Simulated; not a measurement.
# In2Na2Ti2O, PBE with spin-orbit coupling: a self-consistent calculation at fixed positions

Program: an electronic-structure code (development build), plane waves with its own PAW datasets. The cell is a known structure type with other elements put in, at an estimated volume. It was generated, and needn't be a real material.

## Input

Lengths are in Å, energies in eV and positions fractional. Keys for the starting density, mixing and convergence are left out.

```yaml
crystal:
  lattice:
    - [0.0, 4.14392054, 0.0]
    - [4.14392054, 0.0, 0.0]
    - [2.07196077, 2.07196077, -8.26165929]
  atoms:
    - { symbol: In, position: [0.12149, 0.12149, 0.75702] }
    - { symbol: In, position: [0.87851, 0.87851, 0.24298] }
    - { symbol: Na, position: [0.3188, 0.3188, 0.3624] }
    - { symbol: Na, position: [0.6812, 0.6812, 0.6376] }
    - { symbol: Ti, position: [0.5, 0.0, 0.0], spin: 1, spin_axis: [0.23637, 0.23637, -0.94248] }
    - { symbol: Ti, position: [0.0, 0.5, 0.0], spin: 1, spin_axis: [0.23637, 0.23637, -0.94248] }
    - { symbol: O, position: [0.5, 0.5, 0.0] }
kpoints:
  mp_grid: { grid: [5, 5, 2], shift: [0.0, 0.0, 0.0] }
magnetization:
  noncollinear: true
  spin_orbit: true
scf:
  occupations: { method: fermi_dirac }
hamiltonian:
  pseudopotentials: { kind: paw_fr }
  xc: pbe
basis:
  ecutwfc: 420
```

## Result

- Free energy: -19741.6480 eV per cell, -2820.2354 eV per atom (its zero depends on the PAW datasets)
- Energy extrapolated to zero smearing: -19741.5870 eV per cell
- Valence electrons: 74
- k-points at the start of the run: 18
- Spin: spinor wavefunctions, with every site's spin moment under 0.01 μB

Electrons near each atom are the smooth valence density's integral over a sphere (radii in Å: In 1.40, Na 1.40, Ti 1.40, O 0.95). The spheres may overlap, only waves up to 11 Å⁻¹ are summed, and the values aren't ionic charges.

| Atom | Electrons |
|---|---|
| In 1 | 11.59 |
| In 2 | 11.59 |
| Na 3 | 8.32 |
| Na 4 | 8.32 |
| Ti 5 | 11.05 |
| Ti 6 | 11.05 |
| O 7 | 5.70 |

Long-wave Fourier components of the smooth valence density, as its integral over the cell times exp(-iG·r), in electrons:

| h k l | d, Å | Re | Im |
|---|---|---|---|
| 0 0 1 | 8.262 | 18.0 | 0.00 |
| 0 0 2 | 4.131 | 1.58 | 0.00 |
| 0 1 1 | 4.019 | 2.38 | 0.00 |
| 1 0 1 | 4.019 | 2.38 | 0.00 |
| 0 1 0 | 4.019 | 2.38 | 0.00 |
| 1 0 0 | 4.019 | 2.38 | 0.00 |
| 0 1 2 | 3.311 | -2.10 | 0.00 |
| 1 0 2 | 3.311 | -2.10 | 0.00 |
| 0 1 -1 | 3.311 | -2.10 | 0.00 |
| 1 0 -1 | 3.311 | -2.10 | 0.00 |
| 1 -1 0 | 2.930 | 18.0 | 0.00 |
| 1 1 1 | 2.930 | 18.0 | 0.00 |
| 1 1 2 | 2.762 | -17.0 | 0.00 |
| 1 -1 1 | 2.762 | -17.0 | 0.00 |

This state isn't known to be the ground state.
